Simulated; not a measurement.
# TeOBi, a composed functional: a self-consistent calculation at fixed positions

Program: an electronic-structure code (development build), plane waves with its own PAW datasets. The cell is a known structure type with other elements put in, then strained and with its atoms displaced. It was generated, and needn't be a real material.

## Input

Lengths are in Å, energies in eV and positions fractional. Keys for the starting density, mixing and convergence are left out.

```yaml
crystal:
  lattice:
    - [3.696811, -0.067795, 0.046687]
    - [-1.907118, 3.268177, -0.126495]
    - [0.073426, -0.187324, 5.821466]
  atoms:
    - { symbol: Te, position: [0.665316, 0.345927, 0.424342] }
    - { symbol: O, position: [0.29692, 0.697953, 0.710656] }
    - { symbol: Bi, position: [0.007921, 0.007788, 0.979984] }
kpoints:
  mp_grid: { grid: [4, 4, 2], shift: [0, 0, 0] }
magnetization:
  spin_polarized: false
scf:
  occupations: { method: gaussian, width: 0.1497 }
hamiltonian:
  pseudopotentials: { kind: paw }
  xc:
    exchange: pbe
    correlation: pbe
    exx: { coeff: 0.169, omega: 0.214 }
basis:
  ecutwfc: 420
```

## Result

The hybrid ran on the mesh above. Its free energy and density were then corrected to a 6×6×3 mesh, by adding the change that a PBE run showed between the two meshes.

- Free energy: -19946.3890 eV per cell, -6648.7963 eV per atom (its zero depends on the PAW datasets)
- Valence electrons: 37
- k-points at the start of the run: 20
- Spin: not polarised

Electrons near each atom are the smooth valence density's integral over a sphere (radii in Å: Te 1.40, O 0.95, Bi 1.40). The spheres may overlap, only waves up to 11 Å⁻¹ are summed, and the values aren't ionic charges.

| Atom | Electrons |
|---|---|
| Te 1 | 13.81 |
| O 2 | 5.46 |
| Bi 3 | 12.56 |

Long-wave Fourier components of the smooth valence density, as its integral over the cell times exp(-iG·r), in electrons:

| h k l | d, Å | Re | Im |
|---|---|---|---|
| 0 0 1 | 5.811 | -1.29 | 0.72 |
| 1 -1 0 | 3.256 | 0.49 | -6.24 |
| 0 1 0 | 3.228 | 1.30 | -4.13 |
| 1 0 0 | 3.159 | 1.94 | 3.57 |
| 1 -1 1 | 2.907 | 5.50 | 5.91 |
| 0 0 2 | 2.906 | 8.65 | 7.18 |
| 0 1 -1 | 2.901 | 19.7 | 3.31 |
| 1 0 -1 | 2.788 | 3.93 | -7.73 |
| 1 -1 -1 | 2.779 | 17.2 | 7.13 |
| 1 0 1 | 2.763 | 18.7 | -4.29 |
| 0 1 1 | 2.749 | 4.60 | 6.76 |
| 0 1 -2 | 2.231 | -2.28 | -5.11 |
| 1 -1 2 | 2.227 | 11.9 | -5.09 |
| 1 0 -2 | 2.150 | 9.74 | 6.78 |

This state isn't known to be the ground state.
